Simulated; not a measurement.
# Cr4O6, a composed functional: a self-consistent calculation at fixed positions

Program: an electronic-structure code (development build), plane waves with its own PAW datasets. The cell is strained, with displaced atoms. It was generated, and needn't be a real material.

## Input

Lengths are in Å, energies in eV and positions fractional. Keys for the starting density, mixing and convergence are left out.

```yaml
crystal:
  lattice:
    - [5.37818465, -0.01476226, -0.00021751]
    - [3.0727035, 4.38327605, 0.00475118]
    - [3.08022233, 1.59688704, 4.0560246]
  atoms:
    - { symbol: Cr, position: [0.10087108, 0.09123858, 0.10152598], spin: 3.0 }
    - { symbol: Cr, position: [0.39742255, 0.40264146, 0.40207599], spin: 3.0 }
    - { symbol: Cr, position: [0.90456844, 0.89290145, 0.89369554], spin: 3.0 }
    - { symbol: Cr, position: [0.60106526, 0.60037169, 0.6014769], spin: 3.0 }
    - { symbol: O, position: [0.69641036, 0.80579825, 0.2466424] }
    - { symbol: O, position: [0.24750819, 0.69736692, 0.8053238] }
    - { symbol: O, position: [0.8004142, 0.24501241, 0.70287588] }
    - { symbol: O, position: [0.30575612, 0.19125372, 0.75247105] }
    - { symbol: O, position: [0.73933283, 0.30390191, 0.20524088] }
    - { symbol: O, position: [0.20049936, 0.74951913, 0.29803203] }
kpoints:
  mp_grid: { grid: [5, 5, 5], shift: [0.5, 0.5, 0.5] }
magnetization:
  spin_polarized: true
scf:
  occupations: { method: fermi_dirac }
hamiltonian:
  pseudopotentials: { kind: paw }
  xc: { exchange: r2scan, correlation: pbesol }
basis:
  ecutwfc: 500
```

## Result

- Free energy: -16939.8806 eV per cell, -1693.9881 eV per atom (its zero depends on the PAW datasets)
- Energy extrapolated to zero smearing: -16939.7996 eV per cell
- Valence electrons: 92
- k-points at the start of the run: 63
- Spin: collinear
- Total spin moment of the cell: about 0.5 μB

Electrons near each atom are the smooth valence density's integral over a sphere (radii in Å: Cr 1.40, O 0.95). The spheres may overlap, only waves up to 11 Å⁻¹ are summed, and the values aren't ionic charges. The spin moments are the program's own, from other spheres that don't overlap.

| Atom | Electrons | Spin moment, μB |
|---|---|---|
| Cr 1 | 18.73 | 0.58 |
| Cr 2 | 19.06 | -0.46 |
| Cr 3 | 18.95 | -0.59 |
| Cr 4 | 18.54 | 0.72 |
| O 5 | 6.54 | 0.00 |
| O 6 | 6.61 | 0.00 |
| O 7 | 6.55 | 0.00 |
| O 8 | 6.60 | 0.00 |
| O 9 | 6.53 | 0.00 |
| O 10 | 6.71 | 0.00 |

Long-wave Fourier components of the smooth valence density, as its integral over the cell times exp(-iG·r), in electrons:

| h k l | d, Å | Re | Im |
|---|---|---|---|
| 1 1 1 | 4.534 | -0.07 | -0.44 |
| 1 0 0 | 4.103 | -0.27 | -0.37 |
| 0 1 0 | 4.082 | 0.34 | 1.08 |
| 0 0 1 | 4.054 | -0.01 | 0.35 |
| 1 0 1 | 3.627 | 21.2 | 0.04 |
| 0 1 1 | 3.621 | 21.6 | 0.87 |
| 1 1 0 | 3.613 | 22.2 | 0.64 |
| 2 1 1 | 2.675 | -35.4 | 0.07 |
| 1 2 1 | 2.660 | -35.0 | -0.88 |
| 1 1 2 | 2.651 | -35.5 | -0.28 |
| 1 -1 0 | 2.483 | 24.3 | -1.14 |
| 1 0 -1 | 2.466 | 24.5 | -0.76 |
| 0 1 -1 | 2.458 | 24.4 | 0.59 |
| 2 1 2 | 2.298 | -0.23 | -0.99 |

This state isn't known to be the ground state.
